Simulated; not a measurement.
# PdCl, a composed functional: a self-consistent calculation at fixed positions

Program: an electronic-structure code (development build), plane waves with its own PAW datasets. The cell is a known structure type with other elements put in, at an estimated volume. It was generated, and needn't be a real material.

## Input

Lengths are in Å, energies in eV and positions fractional. Keys for the starting density, mixing and convergence are left out.

```yaml
crystal:
  lattice:
    - [3.50326468, 0.0, 0.0]
    - [0.0, 3.50326468, 0.0]
    - [0.0, 0.0, 3.50326468]
  atoms:
    - { symbol: Pd, position: [0.5, 0.5, 0.5] }
    - { symbol: Cl, position: [0.0, 0.0, 0.0] }
kpoints:
  mp_grid: { grid: [5, 5, 5], shift: [0.0, 0.0, 0.0] }
magnetization:
  spin_polarized: false
scf:
  occupations: { method: fermi_dirac, width: 0.1 }
  lower_state_search: "off"
hamiltonian:
  pseudopotentials: { kind: paw }
  xc: { exchange: rpbe, correlation: lda }
basis:
  ecutwfc: 420
```

## Result

- Free energy: -8133.6570 eV per cell, -4066.8285 eV per atom (its zero depends on the PAW datasets)
- Energy extrapolated to zero smearing: -8133.5927 eV per cell
- Valence electrons: 25
- k-points at the start of the run: 10
- Spin: not polarised

Electrons near each atom are the smooth valence density's integral over a sphere (radii in Å: Pd 1.40, Cl 1.28). The spheres may overlap, only waves up to 11 Å⁻¹ are summed, and the values aren't ionic charges.

| Atom | Electrons |
|---|---|
| Pd 1 | 16.81 |
| Cl 2 | 6.13 |

Long-wave Fourier components of the smooth valence density, as its integral over the cell times exp(-iG·r), in electrons:

| h k l | d, Å | Re | Im |
|---|---|---|---|
| 0 0 1 | 3.503 | -8.71 | 0.00 |
| 0 1 0 | 3.503 | -8.71 | 0.00 |
| 1 0 0 | 3.503 | -8.71 | 0.00 |
| 0 1 1 | 2.477 | 12.4 | 0.00 |
| 0 1 -1 | 2.477 | 12.4 | 0.00 |
| 1 0 1 | 2.477 | 12.4 | 0.00 |
| 1 0 -1 | 2.477 | 12.4 | 0.00 |
| 1 1 0 | 2.477 | 12.4 | 0.00 |
| 1 -1 0 | 2.477 | 12.4 | 0.00 |
| 1 1 1 | 2.023 | -6.23 | 0.00 |
| 1 1 -1 | 2.023 | -6.23 | 0.00 |
| 1 -1 1 | 2.023 | -6.23 | 0.00 |
| 1 -1 -1 | 2.023 | -6.23 | 0.00 |
| 0 0 2 | 1.752 | 6.83 | 0.00 |

This state isn't known to be the ground state.
